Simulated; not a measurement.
# AuDy2Si4Al6, PBE: a self-consistent calculation at fixed positions

Program: an electronic-structure code (development build), plane waves with its own PAW datasets. The cell is disordered. It was generated, and needn't be a real material.

## Input

Lengths are in Å, energies in eV and positions fractional. Keys for the starting density, mixing and convergence are left out.

```yaml
crystal:
  lattice:
    - [7.092337, -0.922812, -0.547433]
    - [-0.025348, 6.193498, -1.092908]
    - [0.242227, -1.284115, 6.759366]
  atoms:
    - { symbol: Au, position: [0.803349, 0.746797, 0.353175] }
    - { symbol: Dy, position: [0.760632, 0.632646, 0.81079] }
    - { symbol: Dy, position: [0.520914, 0.058812, 0.70323] }
    - { symbol: Si, position: [0.654041, 0.328822, 0.351974] }
    - { symbol: Si, position: [0.224764, 0.378304, 0.332065] }
    - { symbol: Si, position: [0.146046, 0.687672, 0.1947] }
    - { symbol: Si, position: [0.463562, 0.931361, 0.227837] }
    - { symbol: Al, position: [0.322156, 0.49295, 0.727044] }
    - { symbol: Al, position: [0.99158, 0.229968, 0.580374] }
    - { symbol: Al, position: [0.919505, 0.092148, 0.170257] }
    - { symbol: Al, position: [0.122924, 0.756897, 0.593131] }
    - { symbol: Al, position: [0.480934, 0.49042, 0.106179] }
    - { symbol: Al, position: [0.15772, 0.226728, 0.928816] }
kpoints:
  mp_grid: { grid: [3, 3, 3], shift: [0.0, 0.0, 0.5] }
magnetization:
  spin_polarized: false
scf:
  occupations: { method: fermi_dirac }
  lower_state_search: "off"
hamiltonian:
  pseudopotentials: { kind: paw }
  xc: pbe
basis:
  ecutwfc: 420
```

## Result

- Free energy: -40119.8793 eV per cell, -3086.1446 eV per atom (its zero depends on the PAW datasets)
- Energy extrapolated to zero smearing: -40119.0213 eV per cell
- Valence electrons: 93
- k-points at the start of the run: 14
- Spin: not polarised

Electrons near each atom are the smooth valence density's integral over a sphere (radii in Å: Au 1.40, Dy 1.40, Si 1.40, Al 1.40). The spheres may overlap, only waves up to 11 Å⁻¹ are summed, and the values aren't ionic charges.

| Atom | Electrons |
|---|---|
| Au 1 | 17.82 |
| Dy 2 | 17.86 |
| Dy 3 | 17.84 |
| Si 4 | 3.14 |
| Si 5 | 3.34 |
| Si 6 | 3.17 |
| Si 7 | 3.09 |
| Al 8 | 2.04 |
| Al 9 | 1.99 |
| Al 10 | 2.03 |
| Al 11 | 2.03 |
| Al 12 | 2.17 |
| Al 13 | 2.09 |

Long-wave Fourier components of the smooth valence density, as its integral over the cell times exp(-iG·r), in electrons:

| h k l | d, Å | Re | Im |
|---|---|---|---|
| 1 0 0 | 7.110 | -9.63 | 28.3 |
| 0 0 1 | 6.425 | -9.98 | 10.8 |
| 0 1 0 | 5.830 | 0.53 | 19.2 |
| 0 1 -1 | 5.385 | -14.1 | -6.39 |
| 1 0 -1 | 4.922 | 5.69 | 11.7 |
| 1 -1 0 | 4.831 | 9.24 | -17.3 |
| 1 0 1 | 4.626 | -4.17 | -19.8 |
| 1 -1 1 | 4.444 | 11.6 | -11.6 |
| 1 1 0 | 4.242 | -36.3 | 4.44 |
| 1 1 -1 | 4.156 | 0.77 | 4.34 |
| 0 1 1 | 3.706 | -0.56 | 2.04 |
| 2 0 0 | 3.555 | -10.5 | 3.83 |
| 1 -1 -1 | 3.460 | -7.29 | 11.9 |
| 0 1 -2 | 3.371 | 15.2 | 7.12 |

This state isn't known to be the ground state.
